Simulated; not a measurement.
# Hf8O16, PBE +U: a self-consistent calculation at fixed positions

Program: an electronic-structure code (development build), plane waves with its own PAW datasets. The cell is a crystal's, with a point defect. It was generated, and needn't be a real material.

## Input

Lengths are in Å, energies in eV and positions fractional. Keys for the starting density, mixing and convergence are left out.

```yaml
crystal:
  lattice:
    - [0.0, 5.04831167, 5.04831167]
    - [5.04831167, 0.0, 5.04831167]
    - [5.04831167, 5.04831167, 0.0]
  atoms:
    - { symbol: Hf, position: [0.006018343, 0.006018343, 0.006018343] }
    - { symbol: Hf, position: [0.006018343, 0.006018343, 0.481944972] }
    - { symbol: Hf, position: [0.006018343, 0.481944972, 0.006018343] }
    - { symbol: Hf, position: [0.0, 0.5, 0.5] }
    - { symbol: Hf, position: [0.481944972, 0.006018343, 0.006018343] }
    - { symbol: Hf, position: [0.5, 0.0, 0.5] }
    - { symbol: Hf, position: [0.5, 0.5, 0.0] }
    - { symbol: Hf, position: [0.5, 0.5, 0.5] }
    - { symbol: O, position: [0.125, 0.125, 0.125] }
    - { symbol: O, position: [0.125, 0.125, 0.625] }
    - { symbol: O, position: [0.125, 0.625, 0.125] }
    - { symbol: O, position: [0.125, 0.625, 0.625] }
    - { symbol: O, position: [0.625, 0.125, 0.125] }
    - { symbol: O, position: [0.625, 0.125, 0.625] }
    - { symbol: O, position: [0.625, 0.625, 0.125] }
    - { symbol: O, position: [0.625, 0.625, 0.625] }
    - { symbol: O, position: [0.375, 0.375, 0.375] }
    - { symbol: O, position: [0.375, 0.375, 0.875] }
    - { symbol: O, position: [0.375, 0.875, 0.375] }
    - { symbol: O, position: [0.375, 0.875, 0.875] }
    - { symbol: O, position: [0.875, 0.375, 0.375] }
    - { symbol: O, position: [0.875, 0.375, 0.875] }
    - { symbol: O, position: [0.875, 0.875, 0.375] }
    - { symbol: O, position: [0.875, 0.875, 0.875] }
kpoints:
  mp_grid: { grid: [3, 3, 3], shift: [0.0, 0.0, 0.0] }
magnetization:
  spin_polarized: true
  initial_magnetization: 1.0
scf:
  occupations: { method: fermi_dirac }
hamiltonian:
  pseudopotentials: { kind: paw }
  xc: pbe
  hubbard:
    projectors: all-electron-ortho-atomic
    sites: [{ species: O, l: p, u_eff: 7.87 }]
basis:
  ecutwfc: 420
total_charge: 1
```

## Result

- Free energy: -134856.3725 eV per cell, -5619.0155 eV per atom (its zero depends on the PAW datasets)
- Energy extrapolated to zero smearing: -134856.3724 eV per cell
- Valence electrons: 303
- k-points at the start of the run: 14 (the crystal's symmetry wasn't imposed)
- Spin: collinear

Electrons near each atom are the smooth valence density's integral over a sphere (radii in Å: Hf 1.40, O 0.95). The spheres may overlap, only waves up to 11 Å⁻¹ are summed, and the values aren't ionic charges. The spin moments are the program's own, from other spheres that don't overlap.

| Atom | Electrons | Spin moment, μB |
|---|---|---|
| Hf 1 | 24.01 | 0.00 |
| Hf 2 | 24.01 | 0.00 |
| Hf 3 | 24.01 | 0.00 |
| Hf 4 | 23.96 | 0.00 |
| Hf 5 | 24.01 | 0.00 |
| Hf 6 | 23.96 | 0.00 |
| Hf 7 | 23.96 | 0.00 |
| Hf 8 | 23.96 | 0.00 |
| O 9 | 6.03 | 0.01 |
| O 10 | 5.91 | 0.00 |
| O 11 | 5.91 | 0.00 |
| O 12 | 5.90 | 0.07 |
| O 13 | 5.90 | 0.07 |
| O 14 | 5.91 | 0.00 |
| O 15 | 5.91 | 0.00 |
| O 16 | 5.93 | 0.00 |
| O 17 | 5.93 | 0.01 |
| O 18 | 5.94 | 0.00 |
| O 19 | 5.94 | 0.00 |
| O 20 | 5.94 | 0.00 |
| O 21 | 5.94 | 0.00 |
| O 22 | 5.94 | 0.00 |
| O 23 | 5.94 | 0.00 |
| O 24 | 5.61 | 0.79 |

Long-wave Fourier components of the smooth valence density, as its integral over the cell times exp(-iG·r), in electrons:

| h k l | d, Å | Re | Im |
|---|---|---|---|
| 0 0 1 | 5.829 | -0.11 | -5.20 |
| 0 1 0 | 5.829 | -0.11 | -5.20 |
| 1 0 0 | 5.829 | -0.11 | -5.20 |
| 1 1 1 | 5.829 | 0.11 | -5.20 |
| 0 1 1 | 5.048 | 0.00 | -6.61 |
| 1 0 1 | 5.048 | 0.00 | -6.75 |
| 1 1 0 | 5.048 | 0.00 | -6.75 |
| 1 2 1 | 3.570 | -0.19 | 0.00 |
| 2 1 1 | 3.570 | -0.03 | 0.00 |
| 0 1 -1 | 3.570 | 0.03 | 0.00 |
| 1 0 -1 | 3.570 | 0.19 | 0.00 |
| 1 1 2 | 3.570 | -0.19 | 0.00 |
| 1 -1 0 | 3.570 | 0.19 | 0.00 |
| 0 1 2 | 3.044 | -0.38 | -1.43 |

This state isn't known to be the ground state.
